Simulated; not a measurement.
# BiKTe6Li6, a composed functional: a self-consistent calculation at fixed positions

Program: an electronic-structure code (development build), plane waves with its own PAW datasets. The cell is a known structure type with other elements put in, at an estimated volume. It was generated, and needn't be a real material.

## Input

Lengths are in Å, energies in eV and positions fractional. Keys for the starting density, mixing and convergence are left out.

```yaml
crystal:
  lattice:
    - [5.192065, 2.99764, 2.99991]
    - [-5.192065, 2.99764, 2.99991]
    - [0.0, -5.99528, 2.99991]
  atoms:
    - { symbol: Bi, position: [0.0, 0.0, 0.0] }
    - { symbol: K, position: [0.5, 0.5, 0.5] }
    - { symbol: Te, position: [0.2781, 0.9103, 0.2781] }
    - { symbol: Te, position: [0.2781, 0.2781, 0.9103] }
    - { symbol: Te, position: [0.9103, 0.2781, 0.2781] }
    - { symbol: Te, position: [0.7219, 0.0897, 0.7219] }
    - { symbol: Te, position: [0.0897, 0.7219, 0.7219] }
    - { symbol: Te, position: [0.7219, 0.7219, 0.0897] }
    - { symbol: Li, position: [0.6549, 0.3451, 0.0] }
    - { symbol: Li, position: [0.0, 0.6549, 0.3451] }
    - { symbol: Li, position: [0.3451, 0.0, 0.6549] }
    - { symbol: Li, position: [0.3451, 0.6549, 0.0] }
    - { symbol: Li, position: [0.0, 0.3451, 0.6549] }
    - { symbol: Li, position: [0.6549, 0.0, 0.3451] }
kpoints:
  mp_grid: { grid: [3, 3, 3], shift: [0.5, 0.5, 0.5] }
magnetization:
  spin_polarized: false
scf:
  occupations: { method: fermi_dirac }
  lower_state_search: "off"
hamiltonian:
  pseudopotentials: { kind: paw }
  xc: { exchange: r2scan, correlation: pbesol }
basis:
  ecutwfc: 500
```

## Result

- Free energy: -57233.8500 eV per cell, -4088.1321 eV per atom (its zero depends on the PAW datasets)
- Energy extrapolated to zero smearing: -57233.8099 eV per cell
- Valence electrons: 138
- k-points at the start of the run: 6
- Spin: not polarised

Electrons near each atom are the smooth valence density's integral over a sphere (radii in Å: Bi 1.40, K 1.40, Te 1.40, Li 1.40). The spheres may overlap, only waves up to 11 Å⁻¹ are summed, and the values aren't ionic charges.

| Atom | Electrons |
|---|---|
| Bi 1 | 13.33 |
| K 2 | 7.83 |
| Te 3 | 14.52 |
| Te 4 | 14.52 |
| Te 5 | 14.52 |
| Te 6 | 14.52 |
| Te 7 | 14.52 |
| Te 8 | 14.52 |
| Li 9 | 3.47 |
| Li 10 | 3.47 |
| Li 11 | 3.47 |
| Li 12 | 3.47 |
| Li 13 | 3.47 |
| Li 14 | 3.47 |

Long-wave Fourier components of the smooth valence density, as its integral over the cell times exp(-iG·r), in electrons:

| h k l | d, Å | Re | Im |
|---|---|---|---|
| 0 0 1 | 6.361 | 18.3 | 0.00 |
| 0 1 0 | 6.361 | 18.3 | 0.00 |
| 1 0 0 | 6.361 | 18.3 | 0.00 |
| 0 1 -1 | 5.192 | 2.11 | 0.00 |
| 1 0 -1 | 5.192 | 2.11 | 0.00 |
| 1 -1 0 | 5.192 | 2.11 | 0.00 |
| 1 1 0 | 4.024 | 11.3 | 0.00 |
| 0 1 1 | 4.024 | 11.3 | 0.00 |
| 1 0 1 | 4.024 | 11.3 | 0.00 |
| 1 1 -1 | 4.022 | 30.3 | 0.00 |
| 1 -1 1 | 4.022 | 30.3 | 0.00 |
| 1 -1 -1 | 4.022 | 30.3 | 0.00 |
| 0 0 2 | 3.181 | -14.2 | 0.00 |
| 0 2 0 | 3.181 | -14.2 | 0.00 |

This state isn't known to be the ground state.
